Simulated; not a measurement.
# NaO, PBE: a self-consistent calculation at fixed positions

Program: an electronic-structure code (development build), plane waves with its own PAW datasets. The cell is a known structure type with other elements put in, then strained and with its atoms displaced. It was generated, and needn't be a real material.

## Input

Lengths are in Å, energies in eV and positions fractional. Keys for the starting density, mixing and convergence are left out.

```yaml
crystal:
  lattice:
    - [0.005885, 2.292425, 2.382794]
    - [2.261958, 0.013954, 2.374725]
    - [2.234623, 2.25702, 0.04129]
  atoms:
    - { symbol: Na, position: [0.976192, 0.020929, 0.968716] }
    - { symbol: O, position: [0.497241, 0.48626, 0.497386] }
kpoints:
  mp_grid: { grid: [7, 7, 7], shift: [0.5, 0.5, 0.0] }
magnetization:
  spin_polarized: false
scf:
  occupations: { method: fermi_dirac }
  lower_state_search: "off"
hamiltonian:
  pseudopotentials: { kind: paw }
  xc: pbe
basis:
  ecutwfc: 420
```

## Result

- Free energy: -2052.3506 eV per cell, -1026.1753 eV per atom (its zero depends on the PAW datasets)
- Energy extrapolated to zero smearing: -2052.2804 eV per cell
- Valence electrons: 15
- k-points at the start of the run: 172
- Spin: not polarised

Electrons near each atom are the smooth valence density's integral over a sphere (radii in Å: Na 1.40, O 0.95). The spheres may overlap, only waves up to 11 Å⁻¹ are summed, and the values aren't ionic charges.

| Atom | Electrons |
|---|---|
| Na 1 | 8.66 |
| O 2 | 5.41 |

Long-wave Fourier components of the smooth valence density, as the integral over the cell of the density times exp(-iG·r), in electrons:

| h k l | d, Å | Re | Im |
|---|---|---|---|
| 1 1 1 | 2.665 | 2.17 | 0.87 |
| 1 0 0 | 2.657 | 2.22 | 0.88 |
| 0 1 0 | 2.646 | 2.25 | -1.18 |
| 0 0 1 | 2.603 | 2.17 | 1.16 |
| 1 1 0 | 2.357 | 9.54 | 0.48 |
| 1 0 1 | 2.267 | 8.92 | 2.08 |
| 0 1 1 | 2.245 | 9.16 | 0.73 |
| 2 1 1 | 1.652 | 6.30 | 1.88 |
| 1 2 1 | 1.638 | 6.47 | 0.80 |
| 0 1 -1 | 1.617 | 6.20 | -1.26 |
| 1 0 -1 | 1.614 | 6.41 | -0.20 |
| 1 -1 0 | 1.603 | 6.17 | 1.06 |
| 1 1 2 | 1.588 | 5.89 | 1.98 |
| 2 2 1 | 1.423 | 2.10 | 0.51 |

This state isn't known to be the ground state.
